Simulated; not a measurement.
# Cu2Sc2O8, r2SCAN: a self-consistent calculation at fixed positions

Program: an electronic-structure code (development build), plane waves with its own PAW datasets. The cell is a known structure type with other elements put in, then strained and with its atoms displaced. It was generated, and needn't be a real material.

## Input

Lengths are in Å, energies in eV and positions fractional. Keys for the starting density, mixing and convergence are left out.

```yaml
crystal:
  lattice:
    - [4.792427, -0.009643, -0.059823]
    - [0.540793, 6.106136, -0.061346]
    - [-0.192776, -0.155205, 5.02489]
  atoms:
    - { symbol: Cu, position: [0.496425, 0.661412, 0.256201] }
    - { symbol: Cu, position: [0.51273, 0.333955, 0.750317] }
    - { symbol: Sc, position: [0.00874, 0.174098, 0.24749] }
    - { symbol: Sc, position: [0.985988, 0.828609, 0.759415] }
    - { symbol: O, position: [0.246476, 0.362201, 0.419913] }
    - { symbol: O, position: [0.730135, 0.65198, 0.578094] }
    - { symbol: O, position: [0.206509, 0.895425, 0.434714] }
    - { symbol: O, position: [0.770238, 0.112449, 0.564734] }
    - { symbol: O, position: [0.72177, 0.386974, 0.094187] }
    - { symbol: O, position: [0.256455, 0.611767, 0.908128] }
    - { symbol: O, position: [0.788722, 0.891924, 0.061892] }
    - { symbol: O, position: [0.224215, 0.094355, 0.955105] }
kpoints:
  mp_grid: { grid: [4, 3, 4], shift: [0.5, 0.0, 0.0] }
magnetization:
  spin_polarized: false
scf:
  occupations: { method: gaussian, width: 0.0678 }
  lower_state_search: "off"
hamiltonian:
  pseudopotentials: { kind: paw }
  xc: r2scan
basis:
  ecutwfc: 500
```

## Result

- Free energy: -22083.3193 eV per cell, -1840.2766 eV per atom (its zero depends on the PAW datasets)
- Energy extrapolated to zero smearing: -22083.3015 eV per cell
- Valence electrons: 108
- k-points at the start of the run: 24
- Spin: not polarised

Electrons near each atom are the smooth valence density's integral over a sphere (radii in Å: Cu 1.40, Sc 1.40, O 0.95). The spheres may overlap, only waves up to 11 Å⁻¹ are summed, and the values aren't ionic charges.

| Atom | Electrons |
|---|---|
| Cu 1 | 18.42 |
| Cu 2 | 18.41 |
| Sc 3 | 10.77 |
| Sc 4 | 10.79 |
| O 5 | 5.55 |
| O 6 | 5.56 |
| O 7 | 5.51 |
| O 8 | 5.52 |
| O 9 | 5.57 |
| O 10 | 5.54 |
| O 11 | 5.54 |
| O 12 | 5.54 |

Long-wave Fourier components of the smooth valence density, as its integral over the cell times exp(-iG·r), in electrons:

| h k l | d, Å | Re | Im |
|---|---|---|---|
| 0 1 0 | 6.103 | -7.03 | 0.10 |
| 0 0 1 | 5.021 | -0.18 | -0.69 |
| 1 0 0 | 4.770 | -13.9 | 1.17 |
| 0 1 -1 | 3.955 | -10.6 | -0.46 |
| 1 1 0 | 3.922 | 26.9 | 0.48 |
| 0 1 1 | 3.803 | 10.8 | 0.21 |
| 1 -1 0 | 3.613 | 27.3 | -0.91 |
| 1 0 -1 | 3.542 | 3.28 | 0.04 |
| 1 0 1 | 3.379 | -1.74 | -0.88 |
| 1 1 -1 | 3.192 | 38.0 | 0.74 |
| 0 2 0 | 3.051 | -17.0 | 0.06 |
| 1 1 1 | 2.998 | -34.0 | 1.06 |
| 1 -1 -1 | 2.950 | -33.3 | -0.37 |
| 1 -1 1 | 2.916 | 32.0 | -3.55 |

This state isn't known to be the ground state.
